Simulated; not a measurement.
# Mn2F4, LDA +U: a self-consistent calculation at fixed positions

Program: an electronic-structure code (development build), plane waves with its own PAW datasets. The cell is a known structure type with other elements put in, at an estimated volume. It was generated, and needn't be a real material.

## Input

Lengths are in Å, energies in eV and positions fractional. Keys for the starting density, mixing and convergence are left out.

```yaml
crystal:
  lattice:
    - [4.94708652, 0.0, 0.0]
    - [0.0, 4.94708652, 0.0]
    - [0.0, 0.0, 3.25197562]
  atoms:
    - { symbol: Mn, position: [0.0, 0.0, 0.0], spin: 5.0 }
    - { symbol: Mn, position: [0.5, 0.5, 0.5], spin: -5.0 }
    - { symbol: F, position: [0.304, 0.304, 0.0] }
    - { symbol: F, position: [0.696, 0.696, 0.0] }
    - { symbol: F, position: [0.804, 0.196, 0.5] }
    - { symbol: F, position: [0.196, 0.804, 0.5] }
kpoints:
  mp_grid: { grid: [4, 4, 6], shift: [0.5, 0.5, 0.5] }
magnetization:
  spin_polarized: true
scf:
  occupations: { method: gaussian, width: 0.0118 }
hamiltonian:
  pseudopotentials: { kind: paw }
  xc: lda
  hubbard:
    projectors: all-electron-ortho-atomic
    sites: [{ species: Mn, l: d, u_eff: 6.57 }]
basis:
  ecutwfc: 420
```

## Result

- Free energy: -10857.2952 eV per cell, -1809.5492 eV per atom (its zero depends on the PAW datasets)
- Energy extrapolated to zero smearing: -10857.2952 eV per cell
- Valence electrons: 58
- k-points at the start of the run: 18
- Spin: collinear
- Total spin moment of the cell: about 0.0 μB

Electrons near each atom are the smooth valence density's integral over a sphere (radii in Å: Mn 1.40, F 0.96). The spheres may overlap, only waves up to 11 Å⁻¹ are summed, and the values aren't ionic charges. The spin moments are the program's own, from other spheres that don't overlap.

| Atom | Electrons | Spin moment, μB |
|---|---|---|
| Mn 1 | 14.07 | 4.25 |
| Mn 2 | 14.07 | -4.25 |
| F 3 | 6.71 | -0.02 |
| F 4 | 6.71 | -0.02 |
| F 5 | 6.71 | 0.02 |
| F 6 | 6.71 | 0.02 |

Long-wave Fourier components of the smooth valence density, as its integral over the cell times exp(-iG·r), in electrons:

| h k l | d, Å | Re | Im |
|---|---|---|---|
| 1 1 0 | 3.498 | 24.8 | 0.00 |
| 1 -1 0 | 3.498 | 24.8 | 0.00 |
| 0 1 1 | 2.717 | 12.5 | 0.00 |
| 0 1 -1 | 2.717 | 12.5 | 0.00 |
| 1 0 1 | 2.717 | 12.5 | 0.00 |
| 1 0 -1 | 2.717 | 12.5 | 0.00 |
| 0 2 0 | 2.474 | 3.20 | 0.00 |
| 2 0 0 | 2.474 | 3.20 | 0.00 |
| 1 1 1 | 2.382 | -16.8 | 0.00 |
| 1 1 -1 | 2.382 | -16.8 | 0.00 |
| 1 -1 1 | 2.382 | 16.8 | 0.00 |
| 1 -1 -1 | 2.382 | 16.8 | 0.00 |
| 1 2 0 | 2.212 | 10.4 | 0.00 |
| 1 -2 0 | 2.212 | -10.4 | 0.00 |

This state isn't known to be the ground state.
